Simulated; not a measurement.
# S8Lu4Cd2, a composed functional: a self-consistent calculation at fixed positions

Program: an electronic-structure code (development build), plane waves with its own PAW datasets. The cell is strained, with displaced atoms. It was generated, and needn't be a real material.

## Input

Lengths are in Å, energies in eV and positions fractional. Keys for the starting density, mixing and convergence are left out.

```yaml
crystal:
  lattice:
    - [-0.141647, 5.654457, 5.457051]
    - [5.322076, -0.048863, 5.364266]
    - [5.523115, 5.762711, -0.249901]
  atoms:
    - { symbol: S, position: [0.373953, 0.366602, 0.389754] }
    - { symbol: S, position: [0.365931, 0.88504, 0.871903] }
    - { symbol: S, position: [0.397319, 0.38829, 0.836474] }
    - { symbol: S, position: [0.843179, 0.371704, 0.869303] }
    - { symbol: S, position: [0.857868, 0.404536, 0.366506] }
    - { symbol: S, position: [0.891468, 0.856021, 0.881986] }
    - { symbol: S, position: [0.373804, 0.860002, 0.391862] }
    - { symbol: S, position: [0.851438, 0.854547, 0.412231] }
    - { symbol: Lu, position: [0.592782, 0.646086, 0.632515] }
    - { symbol: Lu, position: [0.124422, 0.647301, 0.615345] }
    - { symbol: Lu, position: [0.626025, 0.611996, 0.128264] }
    - { symbol: Lu, position: [0.651103, 0.120602, 0.624391] }
    - { symbol: Cd, position: [0.989454, 0.995478, 0.014095] }
    - { symbol: Cd, position: [0.261048, 0.233297, 0.250441] }
kpoints:
  mp_grid: { grid: [3, 3, 3], shift: [0.0, 0.5, 0.0] }
magnetization:
  spin_polarized: false
scf:
  occupations: { method: fermi_dirac }
  lower_state_search: "off"
hamiltonian:
  pseudopotentials: { kind: paw }
  xc: { exchange: r2scan, correlation: pbe }
basis:
  ecutwfc: 500
```

## Result

- Free energy: -82774.7361 eV per cell, -5912.4811 eV per atom (its zero depends on the PAW datasets)
- Energy extrapolated to zero smearing: -82774.7361 eV per cell
- Valence electrons: 188
- k-points at the start of the run: 14
- Spin: not polarised

Electrons near each atom are the smooth valence density's integral over a sphere (radii in Å: S 1.32, Lu 1.40, Cd 1.40). The spheres may overlap, only waves up to 11 Å⁻¹ are summed, and the values aren't ionic charges.

| Atom | Electrons |
|---|---|
| S 1 | 5.43 |
| S 2 | 5.44 |
| S 3 | 5.48 |
| S 4 | 5.41 |
| S 5 | 5.42 |
| S 6 | 5.52 |
| S 7 | 5.56 |
| S 8 | 5.48 |
| Lu 9 | 22.89 |
| Lu 10 | 22.75 |
| Lu 11 | 22.66 |
| Lu 12 | 22.72 |
| Cd 13 | 18.83 |
| Cd 14 | 18.70 |

Long-wave Fourier components of the smooth valence density, as its integral over the cell times exp(-iG·r), in electrons:

| h k l | d, Å | Re | Im |
|---|---|---|---|
| 0 0 1 | 6.666 | -16.8 | 14.0 |
| 1 0 0 | 6.500 | -16.6 | 15.4 |
| 0 1 0 | 6.345 | -9.87 | 19.1 |
| 1 1 1 | 6.273 | -15.7 | -9.37 |
| 1 0 1 | 5.731 | 0.89 | 1.19 |
| 1 1 0 | 5.526 | 9.56 | 0.53 |
| 0 1 1 | 5.485 | -6.40 | -2.42 |
| 0 1 -1 | 4.034 | 31.1 | -5.51 |
| 1 0 -1 | 4.019 | 30.6 | 4.70 |
| 1 1 2 | 3.981 | 30.9 | -2.37 |
| 1 -1 0 | 3.945 | 30.3 | 0.39 |
| 2 1 1 | 3.925 | 30.0 | -5.19 |
| 1 2 1 | 3.778 | 29.8 | 2.87 |
| 1 0 2 | 3.487 | 44.9 | 36.3 |

This state isn't known to be the ground state.
